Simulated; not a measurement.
# SnAs, PBEsol: a self-consistent calculation at fixed positions

Program: an electronic-structure code (development build), plane waves with its own PAW datasets. The cell matches entry 9008723 of the Crystallography Open Database, at 0.985 times its volume per atom.

## Input

Lengths are in Å, energies in eV and positions fractional. Keys for the starting density, mixing and convergence are left out.

```yaml
crystal:
  lattice:
    - [0.0, 2.82659, 2.82659]
    - [2.82659, 0.0, 2.82659]
    - [2.82659, 2.82659, 0.0]
  atoms:
    - { symbol: Sn, position: [0.0, 0.0, 0.0] }
    - { symbol: As, position: [0.5, 0.5, 0.5] }
kpoints:
  mp_grid: { grid: [6, 6, 6], shift: [0.0, 0.0, 0.0] }
magnetization:
  spin_polarized: false
scf:
  occupations: { method: methfessel_paxton, width: 0.0187 }
  lower_state_search: "off"
hamiltonian:
  pseudopotentials: { kind: paw }
  xc: pbesol
basis:
  ecutwfc: 420
```

## Result

- Free energy: -10762.9265 eV per cell, -5381.4633 eV per atom (its zero depends on the PAW datasets)
- Energy extrapolated to zero smearing: -10762.9265 eV per cell
- Valence electrons: 29
- k-points at the start of the run: 16
- Spin: not polarised

Electrons near each atom are the smooth valence density's integral over a sphere (radii in Å: Sn 1.40, As 1.40). The spheres may overlap, only waves up to 11 Å⁻¹ are summed, and the values aren't ionic charges.

| Atom | Electrons |
|---|---|
| Sn 1 | 12.22 |
| As 2 | 14.05 |

Long-wave Fourier components of the smooth valence density, as its integral over the cell times exp(-iG·r), in electrons:

| h k l | d, Å | Re | Im |
|---|---|---|---|
| 0 0 1 | 3.264 | -1.91 | 0.00 |
| 0 1 0 | 3.264 | -1.91 | 0.00 |
| 1 0 0 | 3.264 | -1.91 | 0.00 |
| 1 1 1 | 3.264 | -1.91 | 0.00 |
| 0 1 1 | 2.827 | 17.3 | 0.00 |
| 1 0 1 | 2.827 | 17.3 | 0.00 |
| 1 1 0 | 2.827 | 17.3 | 0.00 |
| 0 1 -1 | 1.999 | 12.3 | 0.00 |
| 1 0 -1 | 1.999 | 12.3 | 0.00 |
| 1 1 2 | 1.999 | 12.3 | 0.00 |
| 1 2 1 | 1.999 | 12.3 | 0.00 |
| 1 -1 0 | 1.999 | 12.3 | 0.00 |
| 2 1 1 | 1.999 | 12.3 | 0.00 |
| 0 1 2 | 1.704 | -1.84 | 0.00 |

This state isn't known to be the ground state.
